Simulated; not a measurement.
# TiS3Sr, PBE0: a self-consistent calculation at fixed positions

Program: an electronic-structure code (development build), plane waves with its own PAW datasets. The cell is a known structure type with other elements put in, at an estimated volume. It was generated, and needn't be a real material.

## Input

Lengths are in Å, energies in eV and positions fractional. Keys for the starting density, mixing and convergence are left out.

```yaml
crystal:
  lattice:
    - [4.53938926, 0.0, 0.0]
    - [0.0, 4.53938926, 0.0]
    - [0.0, 0.0, 4.53938926]
  atoms:
    - { symbol: Ti, position: [0.5, 0.5, 0.5], spin: 1.0 }
    - { symbol: S, position: [0.5, 0.5, 0.0] }
    - { symbol: S, position: [0.0, 0.5, 0.5] }
    - { symbol: S, position: [0.5, 0.0, 0.5] }
    - { symbol: Sr, position: [0.0, 0.0, 0.0] }
kpoints:
  mp_grid: { grid: [4, 4, 4], shift: [0, 0, 0] }
magnetization:
  spin_polarized: true
scf:
  occupations: { method: fermi_dirac, width: 0.0724 }
hamiltonian:
  pseudopotentials: { kind: paw }
  xc: pbe0
basis:
  ecutwfc: 420
```

## Result

- Free energy: -8761.5861 eV per cell, -1752.3172 eV per atom (its zero depends on the PAW datasets)
- Energy extrapolated to zero smearing: -8761.5835 eV per cell
- Valence electrons: 40
- k-points at the start of the run: 10
- Spin: collinear
- Total spin moment of the cell: about 0.0 μB

Electrons near each atom are the smooth valence density's integral over a sphere (radii in Å: Ti 1.40, S 1.32, Sr 1.40). The spheres may overlap, only waves up to 11 Å⁻¹ are summed, and the values aren't ionic charges. The spin moments are the program's own, from other spheres that don't overlap.

| Atom | Electrons | Spin moment, μB |
|---|---|---|
| Ti 1 | 11.60 | 0.05 |
| S 2 | 5.60 | -0.02 |
| S 3 | 5.60 | -0.02 |
| S 4 | 5.60 | -0.02 |
| Sr 5 | 7.96 | 0.00 |

Long-wave Fourier components of the smooth valence density, as its integral over the cell times exp(-iG·r), in electrons:

| h k l | d, Å | Re | Im |
|---|---|---|---|
| 0 0 1 | 4.539 | -6.84 | 0.00 |
| 0 1 0 | 4.539 | -6.84 | 0.00 |
| 1 0 0 | 4.539 | -6.84 | 0.00 |
| 0 1 1 | 3.210 | 9.48 | 0.00 |
| 0 1 -1 | 3.210 | 9.48 | 0.00 |
| 1 0 1 | 3.210 | 9.48 | 0.00 |
| 1 0 -1 | 3.210 | 9.48 | 0.00 |
| 1 1 0 | 3.210 | 9.48 | 0.00 |
| 1 -1 0 | 3.210 | 9.48 | 0.00 |
| 1 1 1 | 2.621 | 3.63 | 0.00 |
| 1 1 -1 | 2.621 | 3.63 | 0.00 |
| 1 -1 1 | 2.621 | 3.63 | 0.00 |
| 1 -1 -1 | 2.621 | 3.63 | 0.00 |
| 0 0 2 | 2.270 | 12.6 | 0.00 |

This state isn't known to be the ground state. A hybrid can settle in a wrong state on a partly filled d or f shell, so these values are doubtful.
